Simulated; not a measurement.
# Si2N2Sr, a composed functional: a self-consistent calculation at fixed positions

Program: an electronic-structure code (development build), plane waves with its own PAW datasets. The cell is a known structure type with other elements put in, at an estimated volume. It was generated, and needn't be a real material.

## Input

Lengths are in Å, energies in eV and positions fractional. Keys for the starting density, mixing and convergence are left out.

```yaml
crystal:
  lattice:
    - [0.0, 3.97049, 0.0]
    - [3.97049, 0.0, 0.0]
    - [1.985245, 1.985245, -4.750085]
  atoms:
    - { symbol: Si, position: [0.389, 0.389, 0.222] }
    - { symbol: Si, position: [0.611, 0.611, 0.778] }
    - { symbol: "N", position: [0.75, 0.25, 0.5] }
    - { symbol: "N", position: [0.25, 0.75, 0.5] }
    - { symbol: Sr, position: [0.0, 0.0, 0.0] }
kpoints:
  mp_grid: { grid: [3, 3, 3], shift: [0, 0, 0] }
magnetization:
  spin_polarized: false
scf:
  occupations: { method: fermi_dirac, width: 0.0175 }
hamiltonian:
  pseudopotentials: { kind: paw }
  xc:
    exchange: pbe
    correlation: pbe
    exx: { coeff: 0.203, omega: 0.238 }
basis:
  ecutwfc: 420
```

## Result

The hybrid ran on the mesh above. Its free energy and density were then corrected to a 5×5×4 mesh, by adding the change that a PBE run showed between the two meshes.

- Free energy: -5580.8092 eV per cell, -1116.1618 eV per atom (its zero depends on the PAW datasets)
- Valence electrons: 28
- k-points at the start of the run: 6
- Spin: not polarised

Electrons near each atom are the smooth valence density's integral over a sphere (radii in Å: Si 1.40, N 1.02, Sr 1.40). The spheres may overlap, only waves up to 11 Å⁻¹ are summed, and the values aren't ionic charges.

| Atom | Electrons |
|---|---|
| Si 1 | 3.38 |
| Si 2 | 3.38 |
| N 3 | 4.48 |
| N 4 | 4.48 |
| Sr 5 | 8.19 |

Long-wave Fourier components of the smooth valence density, as its integral over the cell times exp(-iG·r), in electrons:

| h k l | d, Å | Re | Im |
|---|---|---|---|
| 0 0 1 | 4.750 | -0.73 | 0.00 |
| 0 1 0 | 3.663 | 3.16 | 0.00 |
| 0 1 1 | 3.663 | 3.16 | 0.00 |
| 1 0 0 | 3.663 | 3.16 | 0.00 |
| 1 0 1 | 3.663 | 3.16 | 0.00 |
| 1 1 1 | 2.808 | -0.53 | 0.00 |
| 1 -1 0 | 2.808 | -0.53 | 0.00 |
| 0 1 2 | 2.476 | 3.79 | 0.00 |
| 0 1 -1 | 2.476 | 3.79 | 0.00 |
| 1 0 2 | 2.476 | 3.79 | 0.00 |
| 1 0 -1 | 2.476 | 3.79 | 0.00 |
| 1 1 0 | 2.417 | 9.00 | 0.00 |
| 1 1 2 | 2.417 | 9.00 | 0.00 |
| 1 -1 1 | 2.417 | 9.00 | 0.00 |

This state isn't known to be the ground state.
